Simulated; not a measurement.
# B5As5, PBE: a self-consistent calculation at fixed positions

Program: an electronic-structure code (development build), plane waves with its own PAW datasets. The cell is a slab in vacuum. It was generated, and needn't be a real material.

## Input

Lengths are in Å, energies in eV and positions fractional. Keys for the starting density, mixing and convergence are left out.

```yaml
crystal:
  lattice:
    - [3.395721, 0.0, 0.0]
    - [1.713663, -2.937908, 0.0]
    - [0.0, 0.0, 30.50459684]
  atoms:
    - { symbol: B, position: [0.08797, 0.128114, 0.30331325] }
    - { symbol: B, position: [0.424477, 0.482093, 0.39954595] }
    - { symbol: B, position: [0.740429, 0.782432, 0.48135619] }
    - { symbol: B, position: [0.096077, 0.119686, 0.57245612] }
    - { symbol: B, position: [0.394033, 0.476158, 0.66688071] }
    - { symbol: As, position: [0.432069, 0.44329, 0.33325252] }
    - { symbol: As, position: [0.827004, 0.755813, 0.42009951] }
    - { symbol: As, position: [0.095539, 0.163975, 0.50831512] }
    - { symbol: As, position: [0.395704, 0.437479, 0.60469315] }
    - { symbol: As, position: [0.799462, 0.746255, 0.69668675] }
kpoints:
  mp_grid: { grid: [6, 6, 1], shift: [0.0, 0.0, 0.0] }
magnetization:
  spin_polarized: false
scf:
  occupations: { method: fermi_dirac }
hamiltonian:
  pseudopotentials: { kind: paw }
  xc: pbe
basis:
  ecutwfc: 420
```

## Result

- Free energy: -25055.3291 eV per cell, -2505.5329 eV per atom (its zero depends on the PAW datasets)
- Energy extrapolated to zero smearing: -25055.2410 eV per cell
- Valence electrons: 90
- k-points at the start of the run: 20
- Spin: not polarised

Electrons near each atom are the smooth valence density's integral over a sphere (radii in Å: B 1.15, As 1.40). The spheres may overlap, only waves up to 11 Å⁻¹ are summed, and the values aren't ionic charges.

| Atom | Electrons |
|---|---|
| B 1 | 2.55 |
| B 2 | 3.18 |
| B 3 | 3.15 |
| B 4 | 2.91 |
| B 5 | 3.06 |
| As 6 | 14.42 |
| As 7 | 14.80 |
| As 8 | 14.57 |
| As 9 | 14.46 |
| As 10 | 14.16 |

Long-wave Fourier components of the smooth valence density, as its integral over the cell times exp(-iG·r), in electrons:

| h k l | d, Å | Re | Im |
|---|---|---|---|
| 0 0 1 | 30.505 | -62.6 | 2.88 |
| 0 0 2 | 15.252 | 9.05 | 0.66 |
| 0 0 3 | 10.168 | 19.8 | -5.93 |
| 0 0 4 | 7.626 | -9.29 | 4.28 |
| 0 0 5 | 6.101 | -10.6 | 2.45 |
| 0 0 6 | 5.084 | 9.91 | -3.36 |
| 0 0 7 | 4.358 | 5.56 | -4.66 |
| 0 0 8 | 3.813 | -9.41 | 9.60 |
| 0 0 9 | 3.389 | -7.88 | 0.73 |
| 0 0 10 | 3.050 | 28.9 | -20.6 |
| 1 1 0 | 2.947 | -5.49 | 12.9 |
| 0 1 0 | 2.938 | -13.7 | 3.30 |
| 1 1 1 | 2.933 | 3.52 | -13.1 |
| 1 1 -1 | 2.933 | 3.37 | 2.41 |

This state isn't known to be the ground state.
